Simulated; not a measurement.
# K2PtS2, PBE: a self-consistent calculation at fixed positions

Program: an electronic-structure code (development build), plane waves with its own PAW datasets. The cell is strained, with displaced atoms. It was generated, and needn't be a real material.

## Input

Lengths are in Å, energies in eV and positions fractional. Keys for the starting density, mixing and convergence are left out.

```yaml
crystal:
  lattice:
    - [0.038176, -0.043123, 3.630053]
    - [4.641998, -3.623996, 1.907369]
    - [4.699659, 3.750832, -1.807728]
  atoms:
    - { symbol: K, position: [0.44155, 0.671733, 0.691408] }
    - { symbol: K, position: [0.496109, 0.303009, 0.313088] }
    - { symbol: Pt, position: [0.00832, 0.004668, 0.993649] }
    - { symbol: S, position: [0.754101, 0.793775, 0.218687] }
    - { symbol: S, position: [0.266826, 0.180237, 0.793049] }
kpoints:
  mp_grid: { grid: [6, 3, 3], shift: [0.5, 0.0, 0.0] }
magnetization:
  spin_polarized: false
scf:
  occupations: { method: methfessel_paxton, width: 0.1599 }
  lower_state_search: "off"
hamiltonian:
  pseudopotentials: { kind: paw }
  xc: pbe
basis:
  ecutwfc: 420
```

## Result

- Free energy: -17407.0333 eV per cell, -3481.4067 eV per atom (its zero depends on the PAW datasets)
- Energy extrapolated to zero smearing: -17407.0333 eV per cell
- Valence electrons: 48
- k-points at the start of the run: 27
- Spin: not polarised

Electrons near each atom are the smooth valence density's integral over a sphere (radii in Å: K 1.40, Pt 1.40, S 1.32). The spheres may overlap, only waves up to 11 Å⁻¹ are summed, and the values aren't ionic charges.

| Atom | Electrons |
|---|---|
| K 1 | 7.85 |
| K 2 | 7.85 |
| Pt 3 | 17.26 |
| S 4 | 5.40 |
| S 5 | 5.62 |

Long-wave Fourier components of the smooth valence density, as the integral over the cell of the density times exp(-iG·r), in electrons:

| h k l | d, Å | Re | Im |
|---|---|---|---|
| 0 0 1 | 5.842 | 12.3 | 0.60 |
| 0 1 0 | 5.691 | 13.0 | -0.63 |
| 0 1 1 | 4.669 | 13.6 | -0.09 |
| 0 1 -1 | 3.664 | 18.5 | -0.48 |
| 1 1 0 | 3.407 | 11.8 | 0.58 |
| 1 0 -1 | 3.358 | 7.89 | -0.43 |
| 1 1 -1 | 3.283 | -1.70 | -4.65 |
| 1 0 0 | 3.221 | 1.10 | -2.65 |
| 0 0 2 | 2.921 | -1.07 | 1.38 |
| 0 1 2 | 2.893 | 19.8 | 1.00 |
| 0 2 0 | 2.845 | 0.27 | -2.22 |
| 0 2 1 | 2.837 | 21.0 | 1.34 |
| 1 2 0 | 2.695 | 11.7 | 0.38 |
| 1 1 1 | 2.691 | 15.2 | 0.91 |

This state isn't known to be the ground state.
